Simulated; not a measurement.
# Mg8Ca4, r2SCAN: a self-consistent calculation at fixed positions

Program: an electronic-structure code (development build), plane waves with its own PAW datasets. The cell is a known structure type with other elements put in, at an estimated volume, with no exact symmetry. It was generated, and needn't be a real material.

## Input

Lengths are in Å, energies in eV and positions fractional. Keys for the starting density, mixing and convergence are left out.

```yaml
crystal:
  lattice:
    - [3.13526037, 5.31786374, 0.00186418]
    - [-3.06528755, 5.27746524, 0.0800374]
    - [-0.12681586, 0.07670773, 10.17675473]
  atoms:
    - { symbol: Mg, position: [0.034624, 0.014196, 0.040694] }
    - { symbol: Mg, position: [0.036015, 0.011692, 0.522893] }
    - { symbol: Mg, position: [0.879664, 0.808132, 0.306701] }
    - { symbol: Mg, position: [0.167313, 0.66001, 0.746489] }
    - { symbol: Mg, position: [0.330099, 0.881695, 0.200653] }
    - { symbol: Mg, position: [0.080014, 0.214865, 0.77969] }
    - { symbol: Mg, position: [0.756622, 0.398929, 0.233241] }
    - { symbol: Mg, position: [0.65691, 0.180066, 0.807346] }
    - { symbol: Ca, position: [0.418815, 0.311594, 0.071192] }
    - { symbol: Ca, position: [0.717035, 0.593236, 0.609868] }
    - { symbol: Ca, position: [0.342798, 0.391255, 0.465227] }
    - { symbol: Ca, position: [0.680216, 0.662935, 0.956962] }
kpoints:
  mp_grid: { grid: [4, 4, 2], shift: [0.5, 0.5, 0.0] }
magnetization:
  spin_polarized: false
scf:
  occupations: { method: cold, width: 0.0335 }
  lower_state_search: "off"
hamiltonian:
  pseudopotentials: { kind: paw }
  xc: r2scan
basis:
  ecutwfc: 500
```

## Result

- Free energy: -22695.5341 eV per cell, -1891.2945 eV per atom (its zero depends on the PAW datasets)
- Energy extrapolated to zero smearing: -22695.5334 eV per cell
- Valence electrons: 120
- k-points at the start of the run: 16
- Spin: not polarised

Electrons near each atom are the smooth valence density's integral over a sphere (radii in Å: Mg 1.40, Ca 1.40). The spheres may overlap, only waves up to 11 Å⁻¹ are summed, and the values aren't ionic charges.

| Atom | Electrons |
|---|---|
| Mg 1 | 9.03 |
| Mg 2 | 8.85 |
| Mg 3 | 8.82 |
| Mg 4 | 8.89 |
| Mg 5 | 9.01 |
| Mg 6 | 8.97 |
| Mg 7 | 8.92 |
| Mg 8 | 8.94 |
| Ca 9 | 8.43 |
| Ca 10 | 8.41 |
| Ca 11 | 8.35 |
| Ca 12 | 8.42 |

Long-wave Fourier components of the smooth valence density, as its integral over the cell times exp(-iG·r), in electrons:

| h k l | d, Å | Re | Im |
|---|---|---|---|
| 0 0 1 | 10.173 | 6.47 | 1.67 |
| 1 0 0 | 5.382 | 10.4 | 3.20 |
| 0 1 0 | 5.319 | 0.94 | -2.76 |
| 1 1 0 | 5.297 | 17.4 | -4.32 |
| 0 0 2 | 5.087 | -9.31 | -5.85 |
| 1 0 -1 | 4.785 | -9.61 | -3.60 |
| 0 1 1 | 4.772 | 13.4 | -9.58 |
| 1 0 1 | 4.730 | -5.84 | 8.22 |
| 1 1 1 | 4.728 | -1.92 | -7.42 |
| 1 1 -1 | 4.669 | 4.18 | -5.28 |
| 0 1 -1 | 4.658 | -1.71 | 0.09 |
| 0 1 2 | 3.732 | 5.97 | -2.48 |
| 1 0 -2 | 3.723 | 3.33 | -6.75 |
| 1 1 2 | 3.698 | -13.6 | -5.17 |

This state isn't known to be the ground state.
